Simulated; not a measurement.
# BaEr2CoO5, a composed functional +U: a self-consistent calculation at fixed positions

Program: an electronic-structure code (development build), plane waves with its own PAW datasets. The cell is a slab in vacuum. It was generated, and needn't be a real material.

## Input

Lengths are in Å, energies in eV and positions fractional. Keys for the starting density, mixing and convergence are left out.

```yaml
crystal:
  lattice:
    - [6.670023, 0.0, 0.0]
    - [-3.038044, -6.056333, 0.0]
    - [0.0, 0.0, 13.350648]
  atoms:
    - { symbol: Ba, position: [0.270518, 0.270117, 0.190731] }
    - { symbol: Er, position: [0.808918, 0.396611, 0.080801], spin: 3.0 }
    - { symbol: Er, position: [0.387649, 0.785991, 0.09533], spin: -3.0 }
    - { symbol: Co, position: [0.755361, 0.735913, 0.216537], spin: 3.0 }
    - { symbol: O, position: [0.6039, 0.586971, 0.082886] }
    - { symbol: O, position: [0.163492, 0.421945, 0.03879] }
    - { symbol: O, position: [0.786145, 0.076587, 0.158021] }
    - { symbol: O, position: [0.057991, 0.757603, 0.149603] }
    - { symbol: O, position: [0.450716, 0.135593, 0.020941] }
kpoints:
  mp_grid: { grid: [3, 3, 1], shift: [0.5, 0.0, 0.0] }
magnetization:
  spin_polarized: true
scf:
  occupations: { method: cold, width: 0.0663 }
hamiltonian:
  pseudopotentials: { kind: paw }
  xc: { exchange: b88, correlation: pbe }
  hubbard:
    projectors: atomic
    sites:
      - { species: Co, l: d, u_eff: 3.41 }
      - { species: Er, l: f, u_eff: 2.01 }
basis:
  ecutwfc: 420
```

## Result

- Free energy: -38190.0049 eV per cell, -4243.3339 eV per atom (its zero depends on the PAW datasets)
- Energy extrapolated to zero smearing: -38190.0049 eV per cell
- Valence electrons: 101
- k-points at the start of the run: 5
- Spin: collinear
- Total spin moment of the cell: about 3.0 μB

Electrons near each atom are the smooth valence density's integral over a sphere (radii in Å: Ba 1.40, Er 1.40, Co 1.39, O 0.95). The spheres may overlap, only waves up to 11 Å⁻¹ are summed, and the values aren't ionic charges. The spin moments are the program's own, from other spheres that don't overlap.

| Atom | Electrons | Spin moment, μB |
|---|---|---|
| Ba 1 | 7.38 | 0.00 |
| Er 2 | 19.82 | 2.87 |
| Er 3 | 19.81 | -2.85 |
| Co 4 | 16.01 | 2.30 |
| O 5 | 5.57 | 0.17 |
| O 6 | 5.54 | 0.03 |
| O 7 | 5.48 | 0.01 |
| O 8 | 5.56 | 0.08 |
| O 9 | 5.47 | -0.06 |

Long-wave Fourier components of the smooth valence density, as its integral over the cell times exp(-iG·r), in electrons:

| h k l | d, Å | Re | Im |
|---|---|---|---|
| 0 0 1 | 13.351 | 67.1 | -62.2 |
| 0 0 2 | 6.675 | 7.21 | -66.9 |
| 0 1 0 | 6.056 | -13.9 | 14.1 |
| 1 0 0 | 5.962 | -8.40 | 13.9 |
| 1 -1 0 | 5.720 | -9.17 | -0.49 |
| 0 1 1 | 5.515 | 3.38 | 8.91 |
| 0 1 -1 | 5.515 | -28.4 | -2.39 |
| 1 0 1 | 5.444 | 4.92 | 5.90 |
| 1 0 -1 | 5.444 | -22.2 | 2.22 |
| 1 -1 1 | 5.258 | -19.4 | -4.52 |
| 1 -1 -1 | 5.258 | -20.1 | 4.35 |
| 0 1 2 | 4.485 | 2.59 | -3.84 |
| 0 1 -2 | 4.485 | -21.3 | -23.8 |
| 0 0 3 | 4.450 | -18.5 | -34.1 |

This state isn't known to be the ground state. An open f shell has many self-consistent states, and a run often ends in a higher one.
